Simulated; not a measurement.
# Ag8Te4, PBE: a self-consistent calculation at fixed positions

Program: an electronic-structure code (development build), plane waves with its own PAW datasets. The cell is a known structure type with other elements put in, then strained and with its atoms displaced. It was generated, and needn't be a real material.

## Input

Lengths are in Å, energies in eV and positions fractional. Keys for the starting density, mixing and convergence are left out.

```yaml
crystal:
  lattice:
    - [7.526783, -0.019, 0.103046]
    - [-0.021157, 8.290775, -0.046229]
    - [0.063289, -0.0255, 4.516853]
  atoms:
    - { symbol: Ag, position: [0.382615, 0.014037, 0.042448] }
    - { symbol: Ag, position: [0.61933, 0.003222, 0.550205] }
    - { symbol: Ag, position: [0.363031, 0.484996, 0.988554] }
    - { symbol: Ag, position: [0.620971, 0.494541, 0.507765] }
    - { symbol: Ag, position: [0.113443, 0.207281, 0.017149] }
    - { symbol: Ag, position: [0.881195, 0.775864, 0.515781] }
    - { symbol: Ag, position: [0.127466, 0.756415, 0.997279] }
    - { symbol: Ag, position: [0.908188, 0.20633, 0.504145] }
    - { symbol: Te, position: [0.297926, 0.254691, 0.503422] }
    - { symbol: Te, position: [0.699637, 0.726081, 0.048522] }
    - { symbol: Te, position: [0.29067, 0.7246, 0.498301] }
    - { symbol: Te, position: [0.719797, 0.267576, 0.987622] }
kpoints:
  mp_grid: { grid: [3, 2, 4], shift: [0.0, 0.5, 0.5] }
magnetization:
  spin_polarized: false
scf:
  occupations: { method: fermi_dirac }
  lower_state_search: "off"
hamiltonian:
  pseudopotentials: { kind: paw }
  xc: pbe
basis:
  ecutwfc: 420
```

## Result

- Free energy: -88642.6166 eV per cell, -7386.8847 eV per atom (its zero depends on the PAW datasets)
- Energy extrapolated to zero smearing: -88642.5548 eV per cell
- Valence electrons: 216
- k-points at the start of the run: 12
- Spin: not polarised

Electrons near each atom are the smooth valence density's integral over a sphere (radii in Å: Ag 1.40, Te 1.40). The spheres may overlap, only waves up to 11 Å⁻¹ are summed, and the values aren't ionic charges.

| Atom | Electrons |
|---|---|
| Ag 1 | 18.01 |
| Ag 2 | 17.98 |
| Ag 3 | 17.99 |
| Ag 4 | 17.97 |
| Ag 5 | 18.21 |
| Ag 6 | 18.12 |
| Ag 7 | 18.17 |
| Ag 8 | 18.16 |
| Te 9 | 14.14 |
| Te 10 | 14.12 |
| Te 11 | 14.16 |
| Te 12 | 14.11 |

Long-wave Fourier components of the smooth valence density, as the integral over the cell of the density times exp(-iG·r), in electrons:

| h k l | d, Å | Re | Im |
|---|---|---|---|
| 0 1 0 | 8.290 | 6.65 | -3.41 |
| 1 0 0 | 7.524 | -12.1 | -3.50 |
| 1 -1 0 | 5.585 | 11.5 | 1.46 |
| 1 1 0 | 5.558 | 7.48 | 1.15 |
| 0 0 1 | 4.515 | -0.42 | 0.56 |
| 0 2 0 | 4.145 | -40.9 | -12.9 |
| 0 1 -1 | 3.984 | -4.08 | -1.25 |
| 0 1 1 | 3.947 | -0.73 | -2.69 |
| 1 0 1 | 3.920 | -5.21 | -35.6 |
| 1 0 -1 | 3.825 | 4.70 | -34.5 |
| 2 0 0 | 3.762 | -28.6 | -0.25 |
| 1 -2 0 | 3.638 | -63.3 | 8.43 |
| 1 2 0 | 3.623 | -72.9 | -4.62 |
| 1 -1 1 | 3.561 | -7.96 | -12.9 |

This state isn't known to be the ground state.
